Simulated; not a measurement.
# Rh2P, a composed functional: a self-consistent calculation at fixed positions

Program: an electronic-structure code (development build), plane waves with its own PAW datasets. The cell is strained, with displaced atoms. It was generated, and needn't be a real material.

## Input

Lengths are in Å, energies in eV and positions fractional. Keys for the starting density, mixing and convergence are left out.

```yaml
crystal:
  lattice:
    - [-0.007502, 2.758503, 2.75865]
    - [2.763321, 0.011962, 2.739185]
    - [2.784128, 2.759845, -0.008844]
  atoms:
    - { symbol: Rh, position: [0.259977, 0.30919, 0.236581] }
    - { symbol: Rh, position: [0.71115, 0.77706, 0.752724] }
    - { symbol: P, position: [0.975767, 0.064442, 0.951234] }
kpoints:
  mp_grid: { grid: [6, 6, 6], shift: [0.0, 0.5, 0.5] }
magnetization:
  spin_polarized: false
scf:
  occupations: { method: fermi_dirac, width: 0.0428 }
  lower_state_search: "off"
hamiltonian:
  pseudopotentials: { kind: paw }
  xc: { exchange: { rpbe: 0.35, b88: 0.65 }, correlation: pbesol }
basis:
  ecutwfc: 420
```

## Result

- Free energy: -13613.1287 eV per cell, -4537.7096 eV per atom (its zero depends on the PAW datasets)
- Energy extrapolated to zero smearing: -13613.1240 eV per cell
- Valence electrons: 39
- k-points at the start of the run: 108
- Spin: not polarised

Electrons near each atom are the smooth valence density's integral over a sphere (radii in Å: Rh 1.40, P 1.39). The spheres may overlap, only waves up to 11 Å⁻¹ are summed, and the values aren't ionic charges.

| Atom | Electrons |
|---|---|
| Rh 1 | 16.68 |
| Rh 2 | 16.67 |
| P 3 | 5.54 |

Long-wave Fourier components of the smooth valence density, as the integral over the cell of the density times exp(-iG·r), in electrons:

| h k l | d, Å | Re | Im |
|---|---|---|---|
| 0 0 1 | 3.200 | 3.03 | 0.63 |
| 1 0 0 | 3.198 | -1.50 | -0.01 |
| 1 1 1 | 3.187 | 6.48 | -0.57 |
| 0 1 0 | 3.168 | -0.41 | -0.16 |
| 0 1 1 | 2.777 | -18.0 | 4.57 |
| 1 1 0 | 2.753 | -17.5 | 3.07 |
| 1 0 1 | 2.753 | -18.3 | -1.76 |
| 1 0 -1 | 1.965 | 12.9 | 0.68 |
| 1 1 2 | 1.960 | 13.0 | -1.34 |
| 2 1 1 | 1.951 | 12.2 | -0.61 |
| 1 -1 0 | 1.951 | 12.2 | 4.65 |
| 1 2 1 | 1.945 | 11.4 | -5.02 |
| 0 1 -1 | 1.943 | 12.2 | -3.94 |
| 0 1 2 | 1.679 | -0.14 | 0.01 |

This state isn't known to be the ground state.
